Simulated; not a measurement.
# Tb6O9, a composed functional: a self-consistent calculation at fixed positions

Program: an electronic-structure code (development build), plane waves with its own PAW datasets. The cell is strained, with displaced atoms. It was generated, and needn't be a real material.

## Input

Lengths are in Å, energies in eV and positions fractional. Keys for the starting density, mixing and convergence are left out.

```yaml
crystal:
  lattice:
    - [0.0023, 3.451292, -0.003239]
    - [6.830431, -1.721083, 0.004128]
    - [1.485632, 0.008856, -8.369589]
  atoms:
    - { symbol: Tb, position: [0.65943, 0.271342, 0.496971] }
    - { symbol: Tb, position: [0.353703, 0.723618, 0.500725] }
    - { symbol: Tb, position: [0.698099, 0.375372, 0.863021] }
    - { symbol: Tb, position: [0.293347, 0.600121, 0.146666] }
    - { symbol: Tb, position: [0.966863, 0.948601, 0.817992] }
    - { symbol: Tb, position: [0.075037, 0.077444, 0.187299] }
    - { symbol: O, position: [0.106489, 0.255028, 0.720301] }
    - { symbol: O, position: [0.863731, 0.725339, 0.270594] }
    - { symbol: O, position: [0.805026, 0.674067, 0.974663] }
    - { symbol: O, position: [0.221854, 0.356516, 0.030243] }
    - { symbol: O, position: [0.767476, 0.589537, 0.629251] }
    - { symbol: O, position: [0.220701, 0.407746, 0.359487] }
    - { symbol: O, position: [0.456283, 0.94635, 0.662566] }
    - { symbol: O, position: [0.516205, 0.023997, 0.351124] }
    - { symbol: O, position: [0.496143, 0.000245, 0.989621] }
kpoints:
  mp_grid: { grid: [5, 3, 2], shift: [0.5, 0.5, 0.5] }
magnetization:
  spin_polarized: false
scf:
  occupations: { method: fermi_dirac }
  lower_state_search: "off"
hamiltonian:
  pseudopotentials: { kind: paw }
  xc: { exchange: { slater: 0.4, rpw86: 0.6 }, correlation: pbe }
basis:
  ecutwfc: 420
```

## Result

- Free energy: -64271.3716 eV per cell, -4284.7581 eV per atom (its zero depends on the PAW datasets)
- Energy extrapolated to zero smearing: -64269.3414 eV per cell
- Valence electrons: 168
- k-points at the start of the run: 15
- Spin: not polarised

Electrons near each atom are the smooth valence density's integral over a sphere (radii in Å: Tb 1.40, O 0.95). The spheres may overlap, only waves up to 11 Å⁻¹ are summed, and the values aren't ionic charges.

| Atom | Electrons |
|---|---|
| Tb 1 | 17.05 |
| Tb 2 | 17.13 |
| Tb 3 | 17.11 |
| Tb 4 | 17.36 |
| Tb 5 | 17.31 |
| Tb 6 | 17.12 |
| O 7 | 5.69 |
| O 8 | 5.64 |
| O 9 | 5.70 |
| O 10 | 5.80 |
| O 11 | 5.70 |
| O 12 | 5.75 |
| O 13 | 5.71 |
| O 14 | 5.73 |
| O 15 | 5.61 |

Long-wave Fourier components of the smooth valence density, as its integral over the cell times exp(-iG·r), in electrons:

| h k l | d, Å | Re | Im |
|---|---|---|---|
| 0 0 1 | 8.370 | 2.23 | -0.98 |
| 0 1 0 | 6.727 | 0.20 | -3.00 |
| 0 1 1 | 5.756 | 8.11 | 2.03 |
| 0 1 -1 | 4.847 | -5.31 | -5.76 |
| 0 0 2 | 4.185 | 2.96 | 1.48 |
| 0 1 2 | 3.869 | -6.83 | 5.05 |
| 0 2 0 | 3.363 | 0.90 | -1.81 |
| 1 0 0 | 3.344 | -1.75 | -3.13 |
| 1 -1 0 | 3.342 | -1.11 | 0.57 |
| 0 2 1 | 3.328 | -4.55 | 0.34 |
| 0 1 -2 | 3.304 | -27.8 | -2.47 |
| 1 0 1 | 3.155 | -6.49 | -0.83 |
| 1 -1 -1 | 3.149 | 5.94 | -0.29 |
| 1 -1 1 | 3.061 | 41.8 | -3.37 |

This state isn't known to be the ground state.
